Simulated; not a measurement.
# Ge2Ni2Be2, PBE: a self-consistent calculation at fixed positions

Program: an electronic-structure code (development build), plane waves with its own PAW datasets. The cell is a known structure type with other elements put in, at an estimated volume. It was generated, and needn't be a real material.

## Input

Lengths are in Å, energies in eV and positions fractional. Keys for the starting density, mixing and convergence are left out.

```yaml
crystal:
  lattice:
    - [3.986852, 0.0, 0.0]
    - [-1.993426, 3.452719, 0.0]
    - [0.0, 0.0, 5.012794]
  atoms:
    - { symbol: Ge, position: [0.3333, 0.6667, 0.75] }
    - { symbol: Ge, position: [0.6666, 0.3333, 0.25] }
    - { symbol: Ni, position: [0.3333, 0.6667, 0.25] }
    - { symbol: Ni, position: [0.6666, 0.3333, 0.75] }
    - { symbol: Be, position: [0.0, 0.0, 0.0] }
    - { symbol: Be, position: [0.0, 0.0, 0.5] }
kpoints:
  mp_grid: { grid: [5, 5, 4], shift: [0.0, 0.0, 0.0] }
magnetization:
  spin_polarized: false
scf:
  occupations: { method: fermi_dirac, width: 0.1361 }
  lower_state_search: "off"
hamiltonian:
  pseudopotentials: { kind: paw }
  xc: pbe
basis:
  ecutwfc: 420
```

## Result

- Free energy: -20454.6174 eV per cell, -3409.1029 eV per atom (its zero depends on the PAW datasets)
- Energy extrapolated to zero smearing: -20454.5488 eV per cell
- Valence electrons: 68
- k-points at the start of the run: 27
- Spin: not polarised

Electrons near each atom are the smooth valence density's integral over a sphere (radii in Å: Ge 1.40, Ni 1.38, Be 1.31). The spheres may overlap, only waves up to 11 Å⁻¹ are summed, and the values aren't ionic charges.

| Atom | Electrons |
|---|---|
| Ge 1 | 13.34 |
| Ge 2 | 13.34 |
| Ni 3 | 18.06 |
| Ni 4 | 18.06 |
| Be 5 | 1.87 |
| Be 6 | 1.87 |

Long-wave Fourier components of the smooth valence density, as its integral over the cell times exp(-iG·r), in electrons:

| h k l | d, Å | Re | Im |
|---|---|---|---|
| 0 1 0 | 3.453 | -23.4 | 0.00 |
| 1 0 0 | 3.453 | -23.4 | -0.01 |
| 1 -1 0 | 3.453 | -23.4 | -0.01 |
| 0 1 1 | 2.844 | 6.78 | 0.00 |
| 0 1 -1 | 2.844 | -6.78 | 0.00 |
| 1 0 1 | 2.844 | -6.78 | 0.00 |
| 1 0 -1 | 2.844 | 6.78 | 0.00 |
| 1 -1 1 | 2.844 | 6.78 | 0.00 |
| 1 -1 -1 | 2.844 | -6.78 | 0.00 |
| 0 0 2 | 2.506 | -41.5 | 0.00 |
| 0 1 2 | 2.028 | 18.0 | 0.00 |
| 0 1 -2 | 2.028 | 18.0 | 0.00 |
| 1 0 2 | 2.028 | 18.0 | 0.01 |
| 1 0 -2 | 2.028 | 18.0 | 0.01 |

This state isn't known to be the ground state.
